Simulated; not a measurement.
# CrCaO6, r2SCAN with spin-orbit coupling: a self-consistent calculation at fixed positions

Program: an electronic-structure code (development build), plane waves with its own PAW datasets. The cell is a known structure type with other elements put in, at an estimated volume. It was generated, and needn't be a real material.

## Input

Lengths are in Å, energies in eV and positions fractional. Keys for the starting density, mixing and convergence are left out.

```yaml
crystal:
  lattice:
    - [2.441533, 4.228858, 0.0]
    - [-2.441533, 4.228858, 0.0]
    - [0.0, -2.819239, 4.317222]
  atoms:
    - { symbol: Cr, position: [0.0, 0.0, 0.0], spin: 3, spin_axis: [0.0, -0.54677, 0.83729] }
    - { symbol: Ca, position: [0.5, 0.5, 0.5] }
    - { symbol: O, position: [0.22, 0.63, 0.775] }
    - { symbol: O, position: [0.925, 0.22, 0.775] }
    - { symbol: O, position: [0.63, 0.925, 0.775] }
    - { symbol: O, position: [0.78, 0.37, 0.225] }
    - { symbol: O, position: [0.075, 0.78, 0.225] }
    - { symbol: O, position: [0.37, 0.075, 0.225] }
kpoints:
  mp_grid: { grid: [5, 5, 4], shift: [0.5, 0.5, 0.0] }
magnetization:
  noncollinear: true
  spin_orbit: true
scf:
  occupations: { method: fermi_dirac }
hamiltonian:
  pseudopotentials: { kind: paw_fr }
  xc: r2scan
basis:
  ecutwfc: 500
```

## Result

- Free energy: -8604.7581 eV per cell, -1075.5948 eV per atom (its zero depends on the PAW datasets)
- Energy extrapolated to zero smearing: -8604.7034 eV per cell
- Valence electrons: 60
- k-points at the start of the run: 51
- Spin: spinor wavefunctions
- Total spin moment of the cell: about (0.0, 2.2, -3.4) μB

Electrons near each atom are the smooth valence density's integral over a sphere (radii in Å: Cr 1.40, Ca 1.40, O 0.95). The spheres may overlap, only waves up to 11 Å⁻¹ are summed, and the values aren't ionic charges. The spin moments are the program's own, under a smooth weight round each atom that overlaps its neighbours', so an atom can show some of a neighbour's spin and they needn't add up to the total.

| Atom | Electrons | Spin moment (x, y, z), μB |
|---|---|---|
| Cr 1 | 17.09 | 0.00, -0.21, 0.32 |
| Ca 2 | 9.26 | 0.00, 0.06, -0.09 |
| O 3 | 5.57 | 0.00, 0.37, -0.57 |
| O 4 | 5.57 | 0.00, 0.37, -0.57 |
| O 5 | 5.57 | 0.00, 0.37, -0.57 |
| O 6 | 5.57 | 0.00, 0.37, -0.57 |
| O 7 | 5.57 | 0.00, 0.37, -0.57 |
| O 8 | 5.57 | 0.00, 0.37, -0.57 |

Long-wave Fourier components of the smooth valence density, as its integral over the cell times exp(-iG·r), in electrons:

| h k l | d, Å | Re | Im |
|---|---|---|---|
| 0 0 1 | 4.317 | 8.58 | 0.00 |
| 0 1 0 | 4.020 | 7.68 | 0.00 |
| 1 0 0 | 4.020 | 7.68 | 0.00 |
| 1 1 -1 | 4.020 | 7.68 | 0.00 |
| 0 1 -1 | 3.541 | 18.9 | 0.00 |
| 1 0 -1 | 3.541 | 18.9 | 0.00 |
| 1 1 0 | 3.541 | 18.9 | 0.00 |
| 0 1 1 | 2.571 | 12.1 | 0.00 |
| 1 0 1 | 2.571 | 12.1 | 0.00 |
| 1 1 -2 | 2.571 | 12.1 | 0.00 |
| 1 -1 0 | 2.442 | 2.09 | 0.00 |
| 1 2 -1 | 2.442 | 2.09 | 0.00 |
| 2 1 -1 | 2.442 | 2.09 | 0.00 |
| 0 1 -2 | 2.209 | 0.93 | 0.00 |

This state isn't known to be the ground state.
